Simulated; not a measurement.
# Pd4Sm4Pb2, a composed functional: a self-consistent calculation at fixed positions

Program: an electronic-structure code (development build), plane waves with its own PAW datasets. The cell is a known structure type with other elements put in, then strained and with its atoms displaced. It was generated, and needn't be a real material.

## Input

Lengths are in Å, energies in eV and positions fractional. Keys for the starting density, mixing and convergence are left out.

```yaml
crystal:
  lattice:
    - [7.833158, -0.085856, 0.223881]
    - [-0.085856, 7.301397, -0.024077]
    - [0.107755, -0.011588, 3.803748]
  atoms:
    - { symbol: Pd, position: [0.370717, 0.883138, 0.027824] }
    - { symbol: Pd, position: [0.124723, 0.385011, 0.000685] }
    - { symbol: Pd, position: [0.634833, 0.124084, 7.2e-05] }
    - { symbol: Pd, position: [0.880028, 0.632752, 0.983768] }
    - { symbol: Sm, position: [0.170347, 0.675843, 0.503453] }
    - { symbol: Sm, position: [0.324167, 0.178867, 0.497036] }
    - { symbol: Sm, position: [0.822165, 0.324589, 0.482779] }
    - { symbol: Sm, position: [0.67757, 0.832886, 0.483783] }
    - { symbol: Pb, position: [0.005301, 0.003624, 0.990338] }
    - { symbol: Pb, position: [0.502532, 0.49416, 0.984792] }
kpoints:
  mp_grid: { grid: [3, 3, 5], shift: [0.0, 0.0, 0.0] }
magnetization:
  spin_polarized: false
scf:
  occupations: { method: gaussian, width: 0.2386 }
  lower_state_search: "off"
hamiltonian:
  pseudopotentials: { kind: paw }
  xc: { exchange: { rpw86: 0.48, b88: 0.52 }, correlation: pbe }
basis:
  ecutwfc: 420
```

## Result

- Free energy: -85096.7866 eV per cell, -8509.6787 eV per atom (its zero depends on the PAW datasets)
- Energy extrapolated to zero smearing: -85095.4669 eV per cell
- Valence electrons: 164
- k-points at the start of the run: 23
- Spin: not polarised

Electrons near each atom are the smooth valence density's integral over a sphere (radii in Å: Pd 1.40, Sm 1.40, Pb 1.40). The spheres may overlap, only waves up to 11 Å⁻¹ are summed, and the values aren't ionic charges.

| Atom | Electrons |
|---|---|
| Pd 1 | 17.43 |
| Pd 2 | 17.46 |
| Pd 3 | 17.48 |
| Pd 4 | 17.45 |
| Sm 5 | 13.85 |
| Sm 6 | 13.82 |
| Sm 7 | 13.83 |
| Sm 8 | 13.81 |
| Pb 9 | 12.19 |
| Pb 10 | 12.16 |

Long-wave Fourier components of the smooth valence density, as its integral over the cell times exp(-iG·r), in electrons:

| h k l | d, Å | Re | Im |
|---|---|---|---|
| 1 0 0 | 7.822 | 1.89 | 0.19 |
| 0 1 0 | 7.300 | 0.93 | -0.43 |
| 1 -1 0 | 5.398 | -20.0 | -1.08 |
| 1 1 0 | 5.278 | -18.6 | 3.19 |
| 2 0 0 | 3.911 | -8.14 | -1.31 |
| 0 0 1 | 3.799 | 30.7 | -1.79 |
| 0 2 0 | 3.650 | -3.96 | 1.04 |
| 1 0 1 | 3.496 | 0.27 | 2.16 |
| 2 -1 0 | 3.480 | 4.85 | -0.48 |
| 2 1 0 | 3.416 | -10.2 | 2.39 |
| 0 1 -1 | 3.377 | -0.05 | 3.20 |
| 0 1 1 | 3.363 | 0.14 | -2.73 |
| 1 0 -1 | 3.344 | 1.62 | -2.48 |
| 1 -2 0 | 3.336 | -9.42 | 0.15 |

This state isn't known to be the ground state.
